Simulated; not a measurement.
# Yb2Ru4, PBE: a self-consistent calculation at fixed positions

Program: an electronic-structure code (development build), plane waves with its own PAW datasets. The cell is a known structure type with other elements put in, at an estimated volume. It was generated, and needn't be a real material.

## Input

Lengths are in Å, energies in eV and positions fractional. Keys for the starting density, mixing and convergence are left out.

```yaml
crystal:
  lattice:
    - [0.0, 3.743716, 3.743716]
    - [3.743716, 0.0, 3.743716]
    - [3.743716, 3.743716, 0.0]
  atoms:
    - { symbol: Yb, position: [0.0, 0.0, 0.0] }
    - { symbol: Yb, position: [0.25, 0.25, 0.25] }
    - { symbol: Ru, position: [0.625, 0.625, 0.625] }
    - { symbol: Ru, position: [0.125, 0.625, 0.625] }
    - { symbol: Ru, position: [0.625, 0.625, 0.125] }
    - { symbol: Ru, position: [0.625, 0.125, 0.625] }
kpoints:
  mp_grid: { grid: [4, 4, 4], shift: [0.0, 0.0, 0.0] }
magnetization:
  spin_polarized: false
scf:
  occupations: { method: gaussian, width: 0.2826 }
  lower_state_search: "off"
hamiltonian:
  pseudopotentials: { kind: paw }
  xc: pbe
basis:
  ecutwfc: 420
```

## Result

- Free energy: -51105.5171 eV per cell, -8517.5862 eV per atom (its zero depends on the PAW datasets)
- Energy extrapolated to zero smearing: -51105.2583 eV per cell
- Valence electrons: 112
- k-points at the start of the run: 8
- Spin: not polarised

Electrons near each atom are the smooth valence density's integral over a sphere (radii in Å: Yb 1.40, Ru 1.40). The spheres may overlap, only waves up to 11 Å⁻¹ are summed, and the values aren't ionic charges.

| Atom | Electrons |
|---|---|
| Yb 1 | 22.16 |
| Yb 2 | 22.16 |
| Ru 3 | 15.27 |
| Ru 4 | 15.27 |
| Ru 5 | 15.27 |
| Ru 6 | 15.27 |

Long-wave Fourier components of the smooth valence density, as the integral over the cell of the density times exp(-iG·r), in electrons:

| h k l | d, Å | Re | Im |
|---|---|---|---|
| 0 0 1 | 4.323 | 2.02 | -2.02 |
| 0 1 0 | 4.323 | 2.02 | -2.02 |
| 1 0 0 | 4.323 | 2.02 | -2.02 |
| 1 1 1 | 4.323 | 2.02 | 2.02 |
| 0 1 -1 | 2.647 | 30.1 | 0.00 |
| 1 0 -1 | 2.647 | 30.1 | 0.00 |
| 1 1 2 | 2.647 | 30.1 | 0.00 |
| 1 2 1 | 2.647 | 30.1 | 0.00 |
| 1 -1 0 | 2.647 | 30.1 | 0.00 |
| 2 1 1 | 2.647 | 30.1 | 0.00 |
| 0 1 2 | 2.257 | 23.2 | 23.2 |
| 0 2 1 | 2.257 | 23.2 | 23.2 |
| 1 0 2 | 2.257 | 23.2 | 23.2 |
| 1 1 -1 | 2.257 | 23.2 | -23.2 |

This state isn't known to be the ground state.
